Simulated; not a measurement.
# Tl2S3, r2SCANh: a self-consistent calculation at fixed positions

Program: an electronic-structure code (development build), plane waves with its own PAW datasets. The cell is a known structure type with other elements put in, then strained and with its atoms displaced. It was generated, and needn't be a real material.

## Input

Lengths are in Å, energies in eV and positions fractional. Keys for the starting density, mixing and convergence are left out.

```yaml
crystal:
  lattice:
    - [1.846333, 3.295318, 0.045904]
    - [-2.008908, 3.38918, 0.02077]
    - [0.1121, -2.139477, 8.658148]
  atoms:
    - { symbol: Tl, position: [0.411593, 0.399057, 0.188364] }
    - { symbol: Tl, position: [0.634803, 0.573667, 0.784821] }
    - { symbol: S, position: [0.987626, 0.009383, 0.992961] }
    - { symbol: S, position: [0.254065, 0.18729, 0.632444] }
    - { symbol: S, position: [0.774483, 0.779399, 0.377652] }
kpoints:
  mp_grid: { grid: [4, 4, 1], shift: [0, 0, 0] }
magnetization:
  spin_polarized: false
scf:
  occupations: { method: gaussian, width: 0.1297 }
hamiltonian:
  pseudopotentials: { kind: paw }
  xc: r2scanh
basis:
  ecutwfc: 500
```

## Result

The hybrid ran on the mesh above. Its free energy and density were then corrected to a 6×5×2 mesh, by adding the change that an r2SCAN run showed between the two meshes.

- Free energy: -25632.1954 eV per cell, -5126.4391 eV per atom (its zero depends on the PAW datasets)
- Valence electrons: 44
- k-points at the start of the run: 10
- Spin: not polarised

Electrons near each atom are the smooth valence density's integral over a sphere (radii in Å: Tl 1.40, S 1.32). The spheres may overlap, only waves up to 11 Å⁻¹ are summed, and the values aren't ionic charges.

| Atom | Electrons |
|---|---|
| Tl 1 | 11.18 |
| Tl 2 | 11.26 |
| S 3 | 5.28 |
| S 4 | 5.24 |
| S 5 | 5.12 |

Long-wave Fourier components of the smooth valence density, as its integral over the cell times exp(-iG·r), in electrons:

| h k l | d, Å | Re | Im |
|---|---|---|---|
| 0 0 1 | 8.678 | 4.84 | 1.04 |
| 0 0 2 | 4.339 | -11.3 | -2.10 |
| 0 1 0 | 3.380 | -8.23 | -1.16 |
| 1 1 -1 | 3.303 | -6.68 | 1.82 |
| 0 1 -1 | 3.299 | 1.40 | -1.04 |
| 1 0 0 | 3.251 | -7.92 | 1.84 |
| 1 1 0 | 3.250 | 2.11 | -0.31 |
| 1 0 -1 | 3.153 | 4.00 | -0.92 |
| 0 1 1 | 3.018 | -4.98 | -1.60 |
| 1 0 1 | 2.947 | -5.52 | 0.61 |
| 1 1 -2 | 2.946 | -6.04 | 2.43 |
| 0 0 3 | 2.893 | -4.02 | -2.69 |
| 0 1 -2 | 2.855 | 19.7 | -0.69 |
| 1 1 1 | 2.837 | 19.5 | 0.40 |

This state isn't known to be the ground state.
